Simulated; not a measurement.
# BaHo2NiO5, LDA: a self-consistent calculation at fixed positions

Program: an electronic-structure code (development build), plane waves with its own PAW datasets. The cell matches entry 2002379 of the Crystallography Open Database, at 1.032 times its volume per atom.

## Input

Lengths are in Å, energies in eV and positions fractional. Keys for the starting density, mixing and convergence are left out.

```yaml
crystal:
  lattice:
    - [-1.9019102, 2.90917235, 5.73190113]
    - [1.9019102, -2.90917235, 5.73190113]
    - [1.9019102, 2.90917235, -5.73190113]
  atoms:
    - { symbol: Ba, position: [0.0, 0.0, 0.0] }
    - { symbol: Ho, position: [0.7032, 0.2032, 0.5] }
    - { symbol: Ho, position: [0.2968, 0.7968, 0.5] }
    - { symbol: Ni, position: [0.5, 0.5, 0.0] }
    - { symbol: O, position: [0.112, 0.352, 0.76] }
    - { symbol: O, position: [0.592, 0.352, 0.24] }
    - { symbol: O, position: [0.888, 0.648, 0.24] }
    - { symbol: O, position: [0.408, 0.648, 0.76] }
    - { symbol: O, position: [0.5, 0.0, 0.5] }
kpoints:
  mp_grid: { grid: [4, 5, 6], shift: [0.5, 0.0, 0.0] }
magnetization:
  spin_polarized: false
scf:
  occupations: { method: fermi_dirac }
  lower_state_search: "off"
hamiltonian:
  pseudopotentials: { kind: paw }
  xc: lda
basis:
  ecutwfc: 420
```

## Result

- Free energy: -36534.8788 eV per cell, -4059.4310 eV per atom (its zero depends on the PAW datasets)
- Energy extrapolated to zero smearing: -36534.1594 eV per cell
- Valence electrons: 100
- k-points at the start of the run: 60
- Spin: not polarised

Electrons near each atom are the smooth valence density's integral over a sphere (radii in Å: Ba 1.40, Ho 1.40, Ni 1.38, O 0.95). The spheres may overlap, only waves up to 11 Å⁻¹ are summed, and the values aren't ionic charges.

| Atom | Electrons |
|---|---|
| Ba 1 | 7.33 |
| Ho 2 | 19.04 |
| Ho 3 | 19.04 |
| Ni 4 | 17.94 |
| O 5 | 5.58 |
| O 6 | 5.58 |
| O 7 | 5.58 |
| O 8 | 5.58 |
| O 9 | 5.69 |

Long-wave Fourier components of the smooth valence density, as its integral over the cell times exp(-iG·r), in electrons:

| h k l | d, Å | Re | Im |
|---|---|---|---|
| 1 1 -1 | 5.732 | -7.41 | 0.00 |
| 0 1 -1 | 5.188 | -26.0 | 0.00 |
| 1 0 0 | 5.188 | -26.0 | 0.00 |
| 1 0 -1 | 3.610 | -8.19 | 0.00 |
| 0 1 0 | 3.610 | -8.19 | 0.00 |
| 1 2 -2 | 3.194 | 8.25 | 0.00 |
| 2 1 -1 | 3.194 | 8.25 | 0.00 |
| 0 0 1 | 3.184 | -14.1 | 0.00 |
| 1 -1 0 | 3.184 | -14.1 | 0.00 |
| 1 -1 1 | 2.909 | 29.9 | 0.00 |
| 2 2 -2 | 2.866 | 16.2 | 0.00 |
| 1 1 0 | 2.783 | 32.8 | 0.00 |
| 1 1 -2 | 2.783 | 32.8 | 0.00 |
| 2 0 -1 | 2.783 | 32.8 | 0.00 |

This state isn't known to be the ground state.
